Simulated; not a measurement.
# Tl2Ga2F4, HSE06: a self-consistent calculation at fixed positions

Program: an electronic-structure code (development build), plane waves with its own PAW datasets. The cell is a known structure type with other elements put in, at an estimated volume. It was generated, and needn't be a real material.

## Input

Lengths are in Å, energies in eV and positions fractional. Keys for the starting density, mixing and convergence are left out.

```yaml
crystal:
  lattice:
    - [0.0, 0.0, 5.658783]
    - [3.550739, -3.550739, 2.829392]
    - [3.550739, 3.550739, -2.829392]
  atoms:
    - { symbol: Tl, position: [0.25, 0.0, 0.0] }
    - { symbol: Tl, position: [0.75, 0.0, 0.0] }
    - { symbol: Ga, position: [0.75, 0.5, 0.5] }
    - { symbol: Ga, position: [0.25, 0.5, 0.5] }
    - { symbol: F, position: [0.657, 0.5, 0.814] }
    - { symbol: F, position: [0.157, 0.186, 0.5] }
    - { symbol: F, position: [0.343, 0.5, 0.186] }
    - { symbol: F, position: [0.843, 0.814, 0.5] }
kpoints:
  mp_grid: { grid: [3, 2, 2], shift: [0, 0, 0] }
magnetization:
  spin_polarized: false
scf:
  occupations: { method: fermi_dirac, width: 0.0422 }
hamiltonian:
  pseudopotentials: { kind: paw }
  xc: hse06
total_charge: 2
basis:
  ecutwfc: 420
```

## Result

The hybrid ran on the mesh above. Its free energy and density were then corrected to a 4×4×4 mesh, by adding the change that a PBE run showed between the two meshes.

- Free energy: -33707.9642 eV per cell, -4213.4955 eV per atom (its zero depends on the PAW datasets)
- Valence electrons: 78
- k-points at the start of the run: 6
- Spin: not polarised

Electrons near each atom are the smooth valence density's integral over a sphere (radii in Å: Tl 1.40, Ga 1.40, F 0.96). The spheres may overlap, only waves up to 11 Å⁻¹ are summed, and the values aren't ionic charges.

| Atom | Electrons |
|---|---|
| Tl 1 | 11.09 |
| Tl 2 | 11.09 |
| Ga 3 | 11.58 |
| Ga 4 | 11.58 |
| F 5 | 6.65 |
| F 6 | 6.65 |
| F 7 | 6.65 |
| F 8 | 6.65 |

Long-wave Fourier components of the smooth valence density, as its integral over the cell times exp(-iG·r), in electrons:

| h k l | d, Å | Re | Im |
|---|---|---|---|
| 0 1 0 | 5.021 | -9.61 | 0.00 |
| 0 0 1 | 5.021 | -9.61 | 0.00 |
| 0 1 1 | 3.551 | 26.2 | 0.00 |
| 0 1 -1 | 3.551 | 26.2 | 0.00 |
| 2 1 -1 | 2.829 | -8.93 | 0.00 |
| 1 -1 -1 | 2.769 | -16.1 | 0.00 |
| 1 0 1 | 2.769 | -16.1 | 0.00 |
| 1 0 -2 | 2.769 | 16.1 | 0.00 |
| 1 1 1 | 2.769 | 16.1 | 0.00 |
| 1 1 -2 | 2.769 | -16.1 | 0.00 |
| 1 2 0 | 2.769 | -16.1 | 0.00 |
| 1 2 -1 | 2.769 | 16.1 | 0.00 |
| 1 -1 0 | 2.769 | 16.1 | 0.00 |
| 0 2 0 | 2.511 | 30.6 | 0.00 |

This state isn't known to be the ground state.
